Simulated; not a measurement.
# BiBa2P2Se10, PBEsol: a self-consistent calculation at fixed positions

Program: an electronic-structure code (development build), plane waves with its own PAW datasets. The cell is a known structure type with other elements put in, then strained and with its atoms displaced. It was generated, and needn't be a real material.

## Input

Lengths are in Å, energies in eV and positions fractional. Keys for the starting density, mixing and convergence are left out.

```yaml
crystal:
  lattice:
    - [-0.011806, 6.53107, -0.123564]
    - [7.560915, -3.279342, 0.018407]
    - [1.868217, 0.15228, -8.313805]
  atoms:
    - { symbol: Bi, position: [0.497787, 0.998585, 0.495695] }
    - { symbol: Ba, position: [0.156783, 0.321933, 0.790891] }
    - { symbol: Ba, position: [0.842863, 0.677243, 0.199914] }
    - { symbol: P, position: [0.14896, 0.292742, 0.277017] }
    - { symbol: P, position: [0.848094, 0.701404, 0.722539] }
    - { symbol: Se, position: [0.479188, 0.940424, 0.260006] }
    - { symbol: Se, position: [0.531294, 0.062599, 0.735028] }
    - { symbol: Se, position: [0.362612, 0.280091, 0.418269] }
    - { symbol: Se, position: [0.087172, 0.719081, 0.581496] }
    - { symbol: Se, position: [0.633444, 0.72281, 0.585177] }
    - { symbol: Se, position: [0.910628, 0.28018, 0.414166] }
    - { symbol: Se, position: [0.254397, 0.507706, 0.124282] }
    - { symbol: Se, position: [0.753369, 0.496087, 0.866835] }
    - { symbol: Se, position: [0.050304, 0.101285, 0.177873] }
    - { symbol: Se, position: [0.947586, 0.899445, 0.821103] }
kpoints:
  mp_grid: { grid: [3, 3, 2], shift: [0.5, 0.5, 0.0] }
magnetization:
  spin_polarized: false
scf:
  occupations: { method: cold, width: 0.1397 }
  lower_state_search: "off"
hamiltonian:
  pseudopotentials: { kind: paw }
  xc: pbesol
basis:
  ecutwfc: 420
```

## Result

- Free energy: -79679.6248 eV per cell, -5311.9750 eV per atom (its zero depends on the PAW datasets)
- Energy extrapolated to zero smearing: -79679.6307 eV per cell
- Valence electrons: 205
- k-points at the start of the run: 10
- Spin: not polarised

Electrons near each atom are the smooth valence density's integral over a sphere (radii in Å: Bi 1.40, Ba 1.40, P 1.39, Se 1.40). The spheres may overlap, only waves up to 11 Å⁻¹ are summed, and the values aren't ionic charges.

| Atom | Electrons |
|---|---|
| Bi 1 | 13.46 |
| Ba 2 | 7.32 |
| Ba 3 | 7.32 |
| P 4 | 8.15 |
| P 5 | 8.42 |
| Se 6 | 15.34 |
| Se 7 | 15.25 |
| Se 8 | 15.57 |
| Se 9 | 15.62 |
| Se 10 | 15.58 |
| Se 11 | 15.63 |
| Se 12 | 15.61 |
| Se 13 | 15.76 |
| Se 14 | 15.66 |
| Se 15 | 15.59 |

Long-wave Fourier components of the smooth valence density, as its integral over the cell times exp(-iG·r), in electrons:

| h k l | d, Å | Re | Im |
|---|---|---|---|
| 0 0 1 | 8.299 | -30.9 | 0.29 |
| 0 1 0 | 7.361 | 14.7 | 0.14 |
| 0 1 1 | 6.249 | -43.7 | -0.45 |
| 1 -1 0 | 5.994 | 3.16 | 1.25 |
| 1 0 0 | 5.941 | 4.37 | 0.91 |
| 1 0 1 | 5.145 | -8.86 | 0.51 |
| 1 -1 -1 | 4.996 | -10.1 | -0.06 |
| 0 1 -1 | 4.979 | 11.1 | 1.44 |
| 1 -1 1 | 4.733 | 51.6 | 0.73 |
| 1 0 -1 | 4.568 | 50.6 | -0.41 |
| 0 0 2 | 4.149 | -21.3 | -0.88 |
| 0 1 2 | 4.022 | 13.0 | 0.66 |
| 1 -2 0 | 3.945 | -35.2 | 0.89 |
| 1 1 0 | 3.900 | -37.3 | 0.55 |

This state isn't known to be the ground state.
